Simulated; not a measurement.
# Sb2Tm2, PBE: a self-consistent calculation at fixed positions

Program: an electronic-structure code (development build), plane waves with its own PAW datasets. The cell matches entry 1537608 of the Crystallography Open Database, at 0.983 times its volume per atom.

## Input

Lengths are in Å, energies in eV and positions fractional. Keys for the starting density, mixing and convergence are left out.

```yaml
crystal:
  lattice:
    - [3.07763624, 3.07763624, 6.15527248]
    - [-3.07763624, 3.07763624, 0.0]
    - [3.07763624, 3.07763624, 0.0]
  atoms:
    - { symbol: Sb, position: [0.0, 0.0, 0.0], spin: 0.0 }
    - { symbol: Sb, position: [0.5, 0.5, 0.0], spin: 0.0 }
    - { symbol: Tm, position: [0.0, 0.5, 0.5], spin: 2.0 }
    - { symbol: Tm, position: [0.5, 0.0, 0.5], spin: 2.0 }
kpoints:
  mp_grid: { grid: [3, 4, 5], shift: [0.5, 0.0, 0.5] }
magnetization:
  spin_polarized: true
scf:
  occupations: { method: gaussian, width: 0.1038 }
hamiltonian:
  pseudopotentials: { kind: paw }
  xc: pbe
basis:
  ecutwfc: 420
```

## Result

- Free energy: -38795.7365 eV per cell, -9698.9341 eV per atom (its zero depends on the PAW datasets)
- Energy extrapolated to zero smearing: -38795.6664 eV per cell
- Valence electrons: 76
- k-points at the start of the run: 31 (the crystal's symmetry wasn't imposed)
- Spin: collinear
- Total spin moment of the cell: about 3.1 μB

Electrons near each atom are the smooth valence density's integral over a sphere (radii in Å: Sb 1.40, Tm 1.40). The spheres may overlap, only waves up to 11 Å⁻¹ are summed, and the values aren't ionic charges. The spin moments are the program's own, from other spheres that don't overlap.

| Atom | Electrons | Spin moment, μB |
|---|---|---|
| Sb 1 | 13.31 | 0.04 |
| Sb 2 | 13.31 | 0.04 |
| Tm 3 | 20.86 | 1.50 |
| Tm 4 | 20.86 | 1.50 |

Long-wave Fourier components of the smooth valence density, as its integral over the cell times exp(-iG·r), in electrons:

| h k l | d, Å | Re | Im |
|---|---|---|---|
| 0 0 1 | 3.554 | -13.9 | 0.00 |
| 2 0 1 | 3.554 | -13.9 | 0.00 |
| 1 1 0 | 3.554 | -13.9 | 0.00 |
| 1 -1 0 | 3.554 | -13.9 | 0.00 |
| 1 -1 1 | 3.078 | 50.0 | 0.00 |
| 1 1 1 | 3.078 | 50.0 | 0.00 |
| 2 0 0 | 3.078 | 50.0 | 0.00 |
| 1 1 -1 | 2.176 | 37.9 | 0.00 |
| 2 0 2 | 2.176 | 37.9 | 0.00 |
| 0 2 0 | 2.176 | 38.0 | 0.00 |
| 1 -1 -1 | 2.176 | 37.9 | 0.00 |
| 3 -1 1 | 2.176 | 37.9 | 0.00 |
| 3 1 1 | 2.176 | 37.9 | 0.00 |
| 1 -1 2 | 1.856 | -11.0 | 0.00 |

A later search on this cell and these settings reached a state 2.2 meV per atom lower, so the state above isn't the ground state. An open f shell has many self-consistent states, and a run often ends in a higher one.
